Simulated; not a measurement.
# Rh4Si4Tm2, PBEsol +U: a self-consistent calculation at fixed positions

Program: an electronic-structure code (development build), plane waves with its own PAW datasets. The cell is a slab in vacuum. It was generated, and needn't be a real material.

## Input

Lengths are in Å, energies in eV and positions fractional. Keys for the starting density, mixing and convergence are left out.

```yaml
crystal:
  lattice:
    - [5.561347, 0.0, 0.0]
    - [-1.239326, -3.621152, 0.0]
    - [0.0, 0.0, 17.20457]
  atoms:
    - { symbol: Rh, position: [0.793194, 0.804288, 0.181112], spin: 1.0 }
    - { symbol: Rh, position: [0.071964, 0.875292, 0.378707], spin: 1.0 }
    - { symbol: Rh, position: [0.628471, 0.269952, 0.078177], spin: 1.0 }
    - { symbol: Rh, position: [0.915745, 0.349925, 0.285456], spin: 1.0 }
    - { symbol: Si, position: [0.978199, 0.373418, 0.153274] }
    - { symbol: Si, position: [0.291865, 0.452082, 0.357982] }
    - { symbol: Si, position: [0.410126, 0.644762, 0.104771] }
    - { symbol: Si, position: [0.720284, 0.690198, 0.305992] }
    - { symbol: Tm, position: [0.038402, 0.995174, 0.025972], spin: 2.0 }
    - { symbol: Tm, position: [0.346273, 0.041465, 0.22834], spin: 2.0 }
kpoints:
  mp_grid: { grid: [4, 5, 1], shift: [0.5, 0.0, 0.0] }
magnetization:
  spin_polarized: true
scf:
  occupations: { method: fermi_dirac }
hamiltonian:
  pseudopotentials: { kind: paw }
  xc: pbesol
  hubbard:
    projectors: all-electron-ortho-atomic
    sites: [{ species: Tm, l: f, u_eff: 2.85 }]
basis:
  ecutwfc: 420
```

## Result

- Free energy: -53433.8230 eV per cell, -5343.3823 eV per atom (its zero depends on the PAW datasets)
- Energy extrapolated to zero smearing: -53433.7034 eV per cell
- Valence electrons: 130
- k-points at the start of the run: 10
- Spin: collinear
- Total spin moment of the cell: about 2.6 μB

Electrons near each atom are the smooth valence density's integral over a sphere (radii in Å: Rh 1.40, Si 1.40, Tm 1.40). The spheres may overlap, only waves up to 11 Å⁻¹ are summed, and the values aren't ionic charges. The spin moments are the program's own, from other spheres that don't overlap.

| Atom | Electrons | Spin moment, μB |
|---|---|---|
| Rh 1 | 17.09 | 0.00 |
| Rh 2 | 16.66 | 0.01 |
| Rh 3 | 16.71 | 0.00 |
| Rh 4 | 17.12 | 0.01 |
| Si 5 | 4.65 | 0.00 |
| Si 6 | 3.92 | 0.00 |
| Si 7 | 4.02 | 0.00 |
| Si 8 | 4.93 | 0.00 |
| Tm 9 | 20.97 | 1.12 |
| Tm 10 | 21.04 | 1.48 |

Long-wave Fourier components of the smooth valence density, as its integral over the cell times exp(-iG·r), in electrons:

| h k l | d, Å | Re | Im |
|---|---|---|---|
| 0 0 1 | 17.205 | 32.8 | -89.3 |
| 0 0 2 | 8.602 | -19.2 | -16.5 |
| 0 0 3 | 5.735 | 17.1 | -4.67 |
| 1 0 0 | 5.262 | 26.4 | 3.41 |
| 1 0 1 | 5.032 | 1.54 | -0.84 |
| 1 0 -1 | 5.032 | -4.88 | 22.5 |
| 1 0 2 | 4.489 | 24.4 | 17.7 |
| 1 0 -2 | 4.489 | -6.35 | -18.7 |
| 0 0 4 | 4.301 | 13.4 | -13.0 |
| 1 0 3 | 3.877 | 33.1 | -15.3 |
| 1 0 -3 | 3.877 | 22.2 | -1.51 |
| 0 1 0 | 3.621 | 33.8 | -4.76 |
| 1 -1 0 | 3.572 | 9.36 | -32.4 |
| 0 1 1 | 3.543 | 12.2 | -27.7 |

A later search on this cell and these settings reached a lower state, so the state above isn't the ground state. An open f shell has many self-consistent states, and a run often ends in a higher one.
